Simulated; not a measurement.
# O9BaTa2Bi2, a composed functional: a self-consistent calculation at fixed positions

Program: an electronic-structure code (development build), plane waves with its own PAW datasets. The cell is strained, with displaced atoms. It was generated, and needn't be a real material.

## Input

Lengths are in Å, energies in eV and positions fractional. Keys for the starting density, mixing and convergence are left out.

```yaml
crystal:
  lattice:
    - [0.011576, 3.944836, -0.016194]
    - [3.873806, 0.011576, -0.02596]
    - [2.027273, 2.03097, -12.870296]
  atoms:
    - { symbol: O, position: [0.334934, 0.334341, 0.32281] }
    - { symbol: O, position: [0.661738, 0.652581, 0.683595] }
    - { symbol: Ba, position: [0.999122, 0.994641, 0.988046] }
    - { symbol: Ta, position: [0.423849, 0.396651, 0.180322] }
    - { symbol: Ta, position: [0.583416, 0.58007, 0.82685] }
    - { symbol: O, position: [0.489097, 0.51027, 0.999244] }
    - { symbol: O, position: [0.769083, 0.233687, 0.495684] }
    - { symbol: O, position: [0.262113, 0.758261, 0.497158] }
    - { symbol: O, position: [0.918724, 0.426932, 0.15867] }
    - { symbol: O, position: [0.407609, 0.918641, 0.161953] }
    - { symbol: O, position: [0.077424, 0.56512, 0.848721] }
    - { symbol: O, position: [0.592673, 0.088123, 0.831108] }
    - { symbol: Bi, position: [0.222905, 0.190205, 0.59543] }
    - { symbol: Bi, position: [0.790215, 0.770217, 0.404431] }
kpoints:
  mp_grid: { grid: [5, 5, 2], shift: [0.5, 0.0, 0.0] }
magnetization:
  spin_polarized: false
scf:
  occupations: { method: methfessel_paxton, width: 0.2521 }
  lower_state_search: "off"
hamiltonian:
  pseudopotentials: { kind: paw }
  xc: { exchange: { slater: 0.41, rpbe: 0.59 }, correlation: pbe }
basis:
  ecutwfc: 420
```

## Result

- Free energy: -54992.4173 eV per cell, -3928.0298 eV per atom (its zero depends on the PAW datasets)
- Energy extrapolated to zero smearing: -54992.4173 eV per cell
- Valence electrons: 120
- k-points at the start of the run: 26
- Spin: not polarised

Electrons near each atom are the smooth valence density's integral over a sphere (radii in Å: O 0.95, Ba 1.40, Ta 1.40, Bi 1.40). The spheres may overlap, only waves up to 11 Å⁻¹ are summed, and the values aren't ionic charges.

| Atom | Electrons |
|---|---|
| O 1 | 5.69 |
| O 2 | 5.68 |
| Ba 3 | 7.47 |
| Ta 4 | 12.09 |
| Ta 5 | 12.17 |
| O 6 | 5.65 |
| O 7 | 5.64 |
| O 8 | 5.64 |
| O 9 | 5.76 |
| O 10 | 5.79 |
| O 11 | 5.79 |
| O 12 | 5.83 |
| Bi 13 | 12.54 |
| Bi 14 | 12.61 |

Long-wave Fourier components of the smooth valence density, as its integral over the cell times exp(-iG·r), in electrons:

| h k l | d, Å | Re | Im |
|---|---|---|---|
| 0 0 1 | 12.848 | -1.50 | 0.26 |
| 0 0 2 | 6.424 | 3.65 | 2.54 |
| 0 0 3 | 4.283 | -22.6 | 1.23 |
| 1 0 1 | 3.904 | -12.0 | 0.10 |
| 1 0 0 | 3.894 | -14.9 | -0.10 |
| 0 1 1 | 3.838 | -13.6 | 0.77 |
| 0 1 0 | 3.823 | -14.1 | -0.52 |
| 1 0 2 | 3.594 | -3.01 | 0.40 |
| 1 0 -1 | 3.572 | -1.96 | 0.31 |
| 0 1 2 | 3.547 | -3.71 | -0.63 |
| 0 1 -1 | 3.512 | -4.78 | -0.80 |
| 0 0 4 | 3.212 | -11.7 | 2.78 |
| 1 0 3 | 3.142 | 26.1 | -0.33 |
| 1 0 -2 | 3.117 | 25.6 | -2.20 |

This state isn't known to be the ground state.
